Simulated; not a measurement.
# K4Sb4Na2In2, a composed functional: a self-consistent calculation at fixed positions

Program: an electronic-structure code (development build), plane waves with its own PAW datasets. The cell is a known structure type with other elements put in, then strained and with its atoms displaced. It was generated, and needn't be a real material.

## Input

Lengths are in Å, energies in eV and positions fractional. Keys for the starting density, mixing and convergence are left out.

```yaml
crystal:
  lattice:
    - [0.004955, -0.044948, 6.973629]
    - [7.042156, -0.010654, 0.004971]
    - [3.506665, 7.72674, -3.534843]
  atoms:
    - { symbol: K, position: [0.817268, 0.442137, 0.646224] }
    - { symbol: K, position: [0.165571, 0.581504, 0.342652] }
    - { symbol: K, position: [0.687415, 0.093282, 0.361398] }
    - { symbol: K, position: [0.292933, 0.94867, 0.619093] }
    - { symbol: Sb, position: [0.588341, 0.635045, 0.213342] }
    - { symbol: Sb, position: [0.376001, 0.376369, 0.792235] }
    - { symbol: Sb, position: [0.909077, 0.805935, 0.798331] }
    - { symbol: Sb, position: [0.091603, 0.16949, 0.267007] }
    - { symbol: Na, position: [0.212781, 0.99735, 0.99961] }
    - { symbol: Na, position: [0.754134, 0.022023, 0.96981] }
    - { symbol: In, position: [0.774665, 0.515077, 0.040173] }
    - { symbol: In, position: [0.221914, 0.458096, 0.013156] }
kpoints:
  mp_grid: { grid: [3, 3, 3], shift: [0.0, 0.5, 0.0] }
magnetization:
  spin_polarized: false
scf:
  occupations: { method: cold, width: 0.1697 }
  lower_state_search: "off"
hamiltonian:
  pseudopotentials: { kind: paw }
  xc: { exchange: r2scan, correlation: pbe }
basis:
  ecutwfc: 500
```

## Result

- Free energy: -46370.9831 eV per cell, -3864.2486 eV per atom (its zero depends on the PAW datasets)
- Energy extrapolated to zero smearing: -46370.9831 eV per cell
- Valence electrons: 140
- k-points at the start of the run: 14
- Spin: not polarised

Electrons near each atom are the smooth valence density's integral over a sphere (radii in Å: K 1.40, Sb 1.40, Na 1.40, In 1.40). The spheres may overlap, only waves up to 11 Å⁻¹ are summed, and the values aren't ionic charges.

| Atom | Electrons |
|---|---|
| K 1 | 7.86 |
| K 2 | 7.87 |
| K 3 | 7.86 |
| K 4 | 7.92 |
| Sb 5 | 13.20 |
| Sb 6 | 13.14 |
| Sb 7 | 13.26 |
| Sb 8 | 13.29 |
| Na 9 | 8.32 |
| Na 10 | 8.29 |
| In 11 | 11.45 |
| In 12 | 11.42 |

Long-wave Fourier components of the smooth valence density, as its integral over the cell times exp(-iG·r), in electrons:

| h k l | d, Å | Re | Im |
|---|---|---|---|
| 0 0 1 | 7.709 | 29.0 | -3.95 |
| 0 1 0 | 6.413 | -13.3 | -2.10 |
| 0 1 1 | 6.398 | -14.8 | 5.04 |
| 1 0 -1 | 6.385 | 0.56 | 1.10 |
| 1 0 0 | 6.323 | 9.31 | -2.07 |
| 1 1 0 | 4.958 | -3.94 | -0.72 |
| 1 -1 -1 | 4.952 | -5.15 | -0.75 |
| 1 1 -1 | 4.192 | 22.8 | 8.61 |
| 1 -1 -2 | 4.180 | -14.0 | -8.66 |
| 1 0 -2 | 4.163 | -1.81 | -6.05 |
| 0 1 -1 | 4.157 | -4.12 | -0.20 |
| 1 -1 0 | 4.153 | 23.1 | -1.16 |
| 1 1 1 | 4.149 | -30.9 | 2.53 |
| 0 1 2 | 4.145 | 10.2 | 9.07 |

This state isn't known to be the ground state.
